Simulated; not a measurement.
# Sm4Mo2Si4P2, a composed functional: a self-consistent calculation at fixed positions

Program: an electronic-structure code (development build), plane waves with its own PAW datasets. The cell is a known structure type with other elements put in, then strained and with its atoms displaced. It was generated, and needn't be a real material.

## Input

Lengths are in Å, energies in eV and positions fractional. Keys for the starting density, mixing and convergence are left out.

```yaml
crystal:
  lattice:
    - [7.215239, 0.115891, 0.051777]
    - [0.115891, 7.363806, -0.02342]
    - [0.03125, -0.014135, 4.338365]
  atoms:
    - { symbol: Sm, position: [0.180478, 0.672946, 0.493164] }
    - { symbol: Sm, position: [0.317896, 0.178301, 0.501861] }
    - { symbol: Sm, position: [0.824091, 0.320938, 0.48795] }
    - { symbol: Sm, position: [0.670766, 0.817307, 0.498389] }
    - { symbol: Mo, position: [0.996006, 0.002762, 0.001402] }
    - { symbol: Mo, position: [0.499052, 0.49621, 0.994021] }
    - { symbol: Si, position: [0.629165, 0.128241, 0.006059] }
    - { symbol: Si, position: [0.881878, 0.626422, 0.995372] }
    - { symbol: Si, position: [0.367426, 0.875884, 0.992471] }
    - { symbol: Si, position: [0.128572, 0.371441, 0.002678] }
    - { symbol: P, position: [0.997617, 0.994518, 0.50092] }
    - { symbol: P, position: [0.500173, 0.502141, 0.500291] }
kpoints:
  mp_grid: { grid: [3, 3, 4], shift: [0.5, 0.5, 0.5] }
magnetization:
  spin_polarized: false
scf:
  occupations: { method: fermi_dirac }
  lower_state_search: "off"
hamiltonian:
  pseudopotentials: { kind: paw }
  xc: { exchange: { rpw86: 0.3, pbe: 0.7 }, correlation: pbe }
basis:
  ecutwfc: 420
```

## Result

- Free energy: -47055.4344 eV per cell, -3921.2862 eV per atom (its zero depends on the PAW datasets)
- Energy extrapolated to zero smearing: -47054.1126 eV per cell
- Valence electrons: 118
- k-points at the start of the run: 18
- Spin: not polarised

Electrons near each atom are the smooth valence density's integral over a sphere (radii in Å: Sm 1.40, Mo 1.40, Si 1.40, P 1.39). The spheres may overlap, only waves up to 11 Å⁻¹ are summed, and the values aren't ionic charges.

| Atom | Electrons |
|---|---|
| Sm 1 | 13.87 |
| Sm 2 | 13.82 |
| Sm 3 | 13.85 |
| Sm 4 | 13.82 |
| Mo 5 | 12.96 |
| Mo 6 | 12.95 |
| Si 7 | 3.26 |
| Si 8 | 3.26 |
| Si 9 | 3.25 |
| Si 10 | 3.31 |
| P 11 | 5.51 |
| P 12 | 5.57 |

Long-wave Fourier components of the smooth valence density, as its integral over the cell times exp(-iG·r), in electrons:

| h k l | d, Å | Re | Im |
|---|---|---|---|
| 0 1 0 | 7.361 | -0.69 | -0.48 |
| 1 0 0 | 7.212 | -0.06 | -0.52 |
| 1 1 0 | 5.236 | 15.0 | -0.49 |
| 1 -1 0 | 5.071 | 14.9 | 1.31 |
| 0 0 1 | 4.338 | -22.8 | -0.99 |
| 0 1 -1 | 3.748 | 0.83 | -0.67 |
| 1 0 1 | 3.741 | 0.93 | -0.47 |
| 0 1 1 | 3.726 | 0.28 | -0.41 |
| 1 0 -1 | 3.694 | -0.22 | 1.48 |
| 0 2 0 | 3.680 | -2.06 | -0.63 |
| 2 0 0 | 3.606 | -1.73 | 0.12 |
| 1 1 1 | 3.350 | 17.3 | 0.74 |
| 1 1 -1 | 3.331 | 17.5 | 1.66 |
| 1 2 0 | 3.321 | -22.2 | -1.30 |

This state isn't known to be the ground state.
